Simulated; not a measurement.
# Cd3Pd3La3, r2SCAN +U: a self-consistent calculation at fixed positions

Program: an electronic-structure code (development build), plane waves with its own PAW datasets. The cell is a known structure type with other elements put in, at an estimated volume. It was generated, and needn't be a real material.

## Input

Lengths are in Å, energies in eV and positions fractional. Keys for the starting density, mixing and convergence are left out.

```yaml
crystal:
  lattice:
    - [3.829958, 6.633679, 0.0]
    - [-3.829958, 6.633679, 0.0]
    - [0.0, 0.0, 4.052097]
  atoms:
    - { symbol: Cd, position: [0.75076, 0.24924, 0.5] }
    - { symbol: Cd, position: [0.24924, 0.0, 0.5] }
    - { symbol: Cd, position: [0.0, 0.75076, 0.5] }
    - { symbol: Pd, position: [0.0, 0.0, 0.0] }
    - { symbol: La, position: [0.40929, 0.59071, 0.0] }
    - { symbol: La, position: [0.59071, 0.0, 0.0] }
    - { symbol: La, position: [0.0, 0.40929, 0.0] }
    - { symbol: Pd, position: [0.6667, 0.6666, 0.5] }
    - { symbol: Pd, position: [0.3333, 0.3334, 0.5] }
kpoints:
  mp_grid: { grid: [3, 3, 5], shift: [0.0, 0.0, 0.0] }
magnetization:
  spin_polarized: true
  magnetic_field: 2.1
scf:
  occupations: { method: fermi_dirac }
hamiltonian:
  pseudopotentials: { kind: paw }
  xc: r2scan
  hubbard:
    projectors: all-electron-ortho-atomic
    sites: [{ species: Pd, l: d, u_eff: 3.39 }]
basis:
  ecutwfc: 500
```

## Result

- Free energy: -64559.6981 eV per cell, -7173.2998 eV per atom (its zero depends on the PAW datasets)
- Energy extrapolated to zero smearing: -64559.5907 eV per cell
- Valence electrons: 147
- k-points at the start of the run: 12
- Spin: collinear, with every site's spin moment under 0.01 μB

Electrons near each atom are the smooth valence density's integral over a sphere (radii in Å: Cd 1.40, Pd 1.40, La 1.40). The spheres may overlap, only waves up to 11 Å⁻¹ are summed, and the values aren't ionic charges.

| Atom | Electrons |
|---|---|
| Cd 1 | 18.87 |
| Cd 2 | 18.87 |
| Cd 3 | 18.87 |
| Pd 4 | 17.47 |
| La 5 | 8.20 |
| La 6 | 8.20 |
| La 7 | 8.20 |
| Pd 8 | 17.47 |
| Pd 9 | 17.47 |

Long-wave Fourier components of the smooth valence density, as its integral over the cell times exp(-iG·r), in electrons:

| h k l | d, Å | Re | Im |
|---|---|---|---|
| 0 1 0 | 6.634 | 12.5 | 0.00 |
| 1 0 0 | 6.634 | 12.5 | 0.00 |
| 1 1 0 | 6.634 | 12.5 | 0.00 |
| 0 0 1 | 4.052 | -43.8 | 0.00 |
| 1 -1 0 | 3.830 | 18.8 | -19.7 |
| 1 2 0 | 3.830 | 18.8 | -19.7 |
| 2 1 0 | 3.830 | 18.8 | 19.7 |
| 0 1 1 | 3.458 | 7.89 | 0.00 |
| 0 1 -1 | 3.458 | 7.89 | 0.00 |
| 1 0 1 | 3.458 | 7.87 | 0.00 |
| 1 0 -1 | 3.458 | 7.87 | 0.00 |
| 1 1 1 | 3.458 | 7.87 | 0.00 |
| 1 1 -1 | 3.458 | 7.87 | 0.00 |
| 0 2 0 | 3.317 | -5.81 | 0.00 |

This state isn't known to be the ground state.
